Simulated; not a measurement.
# Ga5Ag4, LDA: a self-consistent calculation at fixed positions

Program: an electronic-structure code (development build), plane waves with its own PAW datasets. The system is an isolated atom, molecule or cluster in a periodic box.

## Input

Lengths are in Å, energies in eV and positions fractional. Keys for the starting density, mixing and convergence are left out.

```yaml
crystal:
  lattice:
    - [13.749909, 0.0, 0.0]
    - [0.0, 14.065663, 0.0]
    - [0.0, 0.0, 13.542787]
  atoms:
    - { symbol: Ga, position: [0.459296854, 0.492101357, 0.496108742] }
    - { symbol: Ag, position: [0.343560474, 0.347067724, 0.434700392] }
    - { symbol: Ag, position: [0.374806667, 0.66415197, 0.447409245] }
    - { symbol: Ag, position: [0.572238212, 0.637495821, 0.563331889] }
    - { symbol: Ga, position: [0.656439526, 0.473705474, 0.609836542] }
    - { symbol: Ga, position: [0.524987383, 0.33584803, 0.348814854] }
    - { symbol: Ga, position: [0.364276463, 0.337356189, 0.631950495] }
    - { symbol: Ga, position: [0.395154608, 0.652597731, 0.651185146] }
    - { symbol: Ag, position: [0.63655948, 0.480227445, 0.410973474] }
kpoints:
  mp_grid: { grid: [1, 1, 1], shift: [0.0, 0.0, 0.0] }
magnetization:
  spin_polarized: false
scf:
  occupations: { method: cold, width: 0.0321 }
  lower_state_search: "off"
hamiltonian:
  pseudopotentials: { kind: paw }
  xc: lda
basis:
  ecutwfc: 420
```

## Result

- Free energy: -48354.7731 eV per cell, -5372.7526 eV per atom (its zero depends on the PAW datasets)
- Energy extrapolated to zero smearing: -48354.7696 eV per cell
- Valence electrons: 141
- k-points at the start of the run: 1
- Spin: not polarised

Electrons near each atom are the smooth valence density's integral over a sphere (radii in Å: Ga 1.40, Ag 1.40). The spheres may overlap, only waves up to 11 Å⁻¹ are summed, and the values aren't ionic charges.

| Atom | Electrons |
|---|---|
| Ga 1 | 11.83 |
| Ag 2 | 17.97 |
| Ag 3 | 17.91 |
| Ag 4 | 18.00 |
| Ga 5 | 11.66 |
| Ga 6 | 11.64 |
| Ga 7 | 11.56 |
| Ga 8 | 11.61 |
| Ag 9 | 17.99 |

Long-wave Fourier components of the smooth valence density, as its integral over the cell times exp(-iG·r), in electrons:

| h k l | d, Å | Re | Im |
|---|---|---|---|
| 0 1 0 | 14.066 | -96.5 | -1.39 |
| 1 0 0 | 13.750 | -103 | -14.4 |
| 0 0 1 | 13.543 | -113 | 0.99 |
| 1 1 0 | 9.832 | 65.7 | -4.92 |
| 1 -1 0 | 9.832 | 74.1 | 0.27 |
| 0 1 1 | 9.756 | 63.5 | -3.08 |
| 0 1 -1 | 9.756 | 94.0 | -1.64 |
| 1 0 1 | 9.649 | 84.2 | 11.9 |
| 1 0 -1 | 9.649 | 80.3 | 11.8 |
| 1 1 1 | 7.957 | -39.4 | 4.12 |
| 1 1 -1 | 7.957 | -65.9 | 9.65 |
| 1 -1 1 | 7.957 | -77.0 | -0.86 |
| 1 -1 -1 | 7.957 | -46.6 | -6.75 |
| 0 2 0 | 7.033 | 8.11 | 2.88 |

This state isn't known to be the ground state.
